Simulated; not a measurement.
# K, a composed functional: a self-consistent calculation at fixed positions

Program: an electronic-structure code (development build), plane waves with its own PAW datasets. The cell is a known structure type with other elements put in, then strained and with its atoms displaced. It was generated, and needn't be a real material.

## Input

Lengths are in Å, energies in eV and positions fractional. Keys for the starting density, mixing and convergence are left out.

```yaml
crystal:
  lattice:
    - [-2.621503, 2.559049, 2.604731]
    - [2.621614, -2.593759, 2.639552]
    - [2.640318, 2.612575, -2.639441]
  atoms:
    - { symbol: K, position: [0.021993, 0.021051, 0.995819] }
kpoints:
  mp_grid: { grid: [5, 5, 5], shift: [0.0, 0.5, 0.5] }
magnetization:
  spin_polarized: false
scf:
  occupations: { method: gaussian, width: 0.0726 }
  lower_state_search: "off"
hamiltonian:
  pseudopotentials: { kind: paw }
  xc: { exchange: r2scan, correlation: pbe }
basis:
  ecutwfc: 500
```

## Result

- Free energy: -1542.5292 eV per cell, -1542.5292 eV per atom (its zero depends on the PAW datasets)
- Energy extrapolated to zero smearing: -1542.5273 eV per cell
- Valence electrons: 9
- k-points at the start of the run: 63
- Spin: not polarised

Electrons near each atom are the smooth valence density's integral over a sphere (radii in Å: K 1.40). The spheres may overlap, only waves up to 11 Å⁻¹ are summed, and the values aren't ionic charges.

| Atom | Electrons |
|---|---|
| K 1 | 7.81 |

Long-wave Fourier components of the smooth valence density, as its integral over the cell times exp(-iG·r), in electrons:

| h k l | d, Å | Re | Im |
|---|---|---|---|
| 0 1 0 | 3.715 | 5.83 | -0.78 |
| 1 0 -1 | 3.714 | 5.79 | -0.96 |
| 0 1 -1 | 3.707 | 5.80 | -0.93 |
| 0 0 1 | 3.702 | 5.86 | 0.15 |
| 1 -1 0 | 3.675 | 5.84 | -0.03 |
| 1 0 0 | 3.658 | 5.77 | -0.80 |
| 1 -1 -1 | 2.631 | 4.46 | -0.14 |
| 1 1 -1 | 2.622 | 4.25 | -1.30 |
| 1 -1 1 | 2.586 | 4.38 | 0.09 |
| 1 0 -2 | 2.151 | 3.32 | -0.64 |
| 1 1 -2 | 2.149 | 3.20 | -1.07 |
| 0 2 -1 | 2.144 | 3.22 | -0.96 |
| 0 1 1 | 2.141 | 3.33 | -0.35 |
| 1 -2 0 | 2.140 | 3.33 | 0.42 |

This state isn't known to be the ground state.
